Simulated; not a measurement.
# H6Cs2Be2, PBE: a self-consistent calculation at fixed positions

Program: an electronic-structure code (development build), plane waves with its own PAW datasets. The cell is strained, with displaced atoms. It was generated, and needn't be a real material.

## Input

Lengths are in Å, energies in eV and positions fractional. Keys for the starting density, mixing and convergence are left out.

```yaml
crystal:
  lattice:
    - [5.180028, 0.024612, -0.038498]
    - [0.028663, 5.979555, -0.020376]
    - [-2.516201, -0.037304, 7.683031]
  atoms:
    - { symbol: H, position: [0.892709, 0.239203, 0.635228] }
    - { symbol: H, position: [0.101811, 0.733574, 0.367362] }
    - { symbol: Cs, position: [0.142068, 0.760067, 0.77901] }
    - { symbol: Cs, position: [0.821513, 0.250234, 0.217211] }
    - { symbol: H, position: [0.696125, 0.46006, 0.815522] }
    - { symbol: H, position: [0.301916, 0.945146, 0.181371] }
    - { symbol: H, position: [0.287481, 0.53588, 0.170133] }
    - { symbol: H, position: [0.670672, 0.046608, 0.81506] }
    - { symbol: Be, position: [0.764267, 0.242823, 0.74411] }
    - { symbol: Be, position: [0.251496, 0.750901, 0.242536] }
kpoints:
  mp_grid: { grid: [4, 3, 3], shift: [0.5, 0.5, 0.0] }
magnetization:
  spin_polarized: false
scf:
  occupations: { method: fermi_dirac }
  lower_state_search: "off"
hamiltonian:
  pseudopotentials: { kind: paw }
  xc: pbe
basis:
  ecutwfc: 420
```

## Result

- Free energy: -11623.1251 eV per cell, -1162.3125 eV per atom (its zero depends on the PAW datasets)
- Energy extrapolated to zero smearing: -11623.1251 eV per cell
- Valence electrons: 28
- k-points at the start of the run: 18
- Spin: not polarised

Electrons near each atom are the smooth valence density's integral over a sphere (radii in Å: H 0.66, Cs 1.40, Be 1.31). The spheres may overlap, only waves up to 11 Å⁻¹ are summed, and the values aren't ionic charges.

| Atom | Electrons |
|---|---|
| H 1 | 0.75 |
| H 2 | 0.68 |
| Cs 3 | 6.68 |
| Cs 4 | 6.68 |
| H 5 | 0.67 |
| H 6 | 0.73 |
| H 7 | 0.69 |
| H 8 | 0.68 |
| Be 9 | 2.26 |
| Be 10 | 2.23 |

Long-wave Fourier components of the smooth valence density, as its integral over the cell times exp(-iG·r), in electrons:

| h k l | d, Å | Re | Im |
|---|---|---|---|
| 0 0 1 | 7.664 | 3.24 | 0.12 |
| 0 1 0 | 5.979 | 0.37 | 0.03 |
| 1 0 0 | 4.911 | 6.41 | 0.61 |
| 1 0 -1 | 4.904 | -3.21 | -0.92 |
| 0 1 -1 | 4.729 | 6.09 | -0.52 |
| 0 1 1 | 4.699 | -6.10 | 0.51 |
| 0 0 2 | 3.832 | -12.7 | -0.51 |
| 1 1 -1 | 3.813 | 4.58 | 0.36 |
| 1 1 0 | 3.808 | 11.3 | 0.75 |
| 1 -1 0 | 3.782 | -11.3 | -0.94 |
| 1 -1 -1 | 3.771 | -5.06 | -0.92 |
| 1 0 1 | 3.642 | 0.44 | 0.62 |
| 1 0 -2 | 3.634 | -4.64 | -0.63 |
| 0 1 -2 | 3.236 | 3.21 | 0.00 |

This state isn't known to be the ground state.
